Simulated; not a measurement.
# Sc2CrSiO6, LDA: a self-consistent calculation at fixed positions

Program: an electronic-structure code (development build), plane waves with its own PAW datasets. The cell is a known structure type with other elements put in, at an estimated volume. It was generated, and needn't be a real material.

## Input

Lengths are in Å, energies in eV and positions fractional. Keys for the starting density, mixing and convergence are left out.

```yaml
crystal:
  lattice:
    - [0.0, 3.57127599, 3.57127599]
    - [3.57127599, 0.0, 3.57127599]
    - [3.57127599, 3.57127599, 0.0]
  atoms:
    - { symbol: Sc, position: [0.25, 0.25, 0.25] }
    - { symbol: Sc, position: [0.75, 0.75, 0.75] }
    - { symbol: Cr, position: [0.5, 0.5, 0.5] }
    - { symbol: Si, position: [0.0, 0.0, 0.0] }
    - { symbol: O, position: [0.7628, 0.2372, 0.2372] }
    - { symbol: O, position: [0.2372, 0.7628, 0.2372] }
    - { symbol: O, position: [0.2372, 0.7628, 0.7628] }
    - { symbol: O, position: [0.7628, 0.2372, 0.7628] }
    - { symbol: O, position: [0.2372, 0.2372, 0.7628] }
    - { symbol: O, position: [0.7628, 0.7628, 0.2372] }
kpoints:
  mp_grid: { grid: [5, 5, 5], shift: [0.0, 0.0, 0.0] }
magnetization:
  spin_polarized: false
scf:
  occupations: { method: fermi_dirac, width: 0.0615 }
  lower_state_search: "off"
hamiltonian:
  pseudopotentials: { kind: paw }
  xc: lda
basis:
  ecutwfc: 420
```

## Result

- Free energy: -11451.1247 eV per cell, -1145.1125 eV per atom (its zero depends on the PAW datasets)
- Energy extrapolated to zero smearing: -11451.0728 eV per cell
- Valence electrons: 76
- k-points at the start of the run: 10
- Spin: not polarised

Electrons near each atom are the smooth valence density's integral over a sphere (radii in Å: Sc 1.40, Cr 1.40, Si 1.40, O 0.95). The spheres may overlap, only waves up to 11 Å⁻¹ are summed, and the values aren't ionic charges.

| Atom | Electrons |
|---|---|
| Sc 1 | 9.43 |
| Sc 2 | 9.43 |
| Cr 3 | 15.34 |
| Si 4 | 8.26 |
| O 5 | 5.86 |
| O 6 | 5.86 |
| O 7 | 5.86 |
| O 8 | 5.86 |
| O 9 | 5.86 |
| O 10 | 5.86 |

Long-wave Fourier components of the smooth valence density, as its integral over the cell times exp(-iG·r), in electrons:

| h k l | d, Å | Re | Im |
|---|---|---|---|
| 0 1 0 | 4.124 | -6.66 | 0.00 |
| 1 0 0 | 4.124 | -6.66 | 0.00 |
| 0 0 1 | 4.124 | -6.66 | 0.00 |
| 1 1 1 | 4.124 | -6.66 | 0.00 |
| 1 1 0 | 3.571 | 7.48 | 0.00 |
| 0 1 1 | 3.571 | 7.48 | 0.00 |
| 1 0 1 | 3.571 | 7.48 | 0.00 |
| 1 -1 0 | 2.525 | 11.8 | 0.00 |
| 0 1 -1 | 2.525 | 11.8 | 0.00 |
| 1 0 -1 | 2.525 | 11.8 | 0.00 |
| 1 2 1 | 2.525 | 11.8 | 0.00 |
| 2 1 1 | 2.525 | 11.8 | 0.00 |
| 1 1 2 | 2.525 | 11.8 | 0.00 |
| 0 2 1 | 2.154 | -7.47 | 0.00 |

This state isn't known to be the ground state.
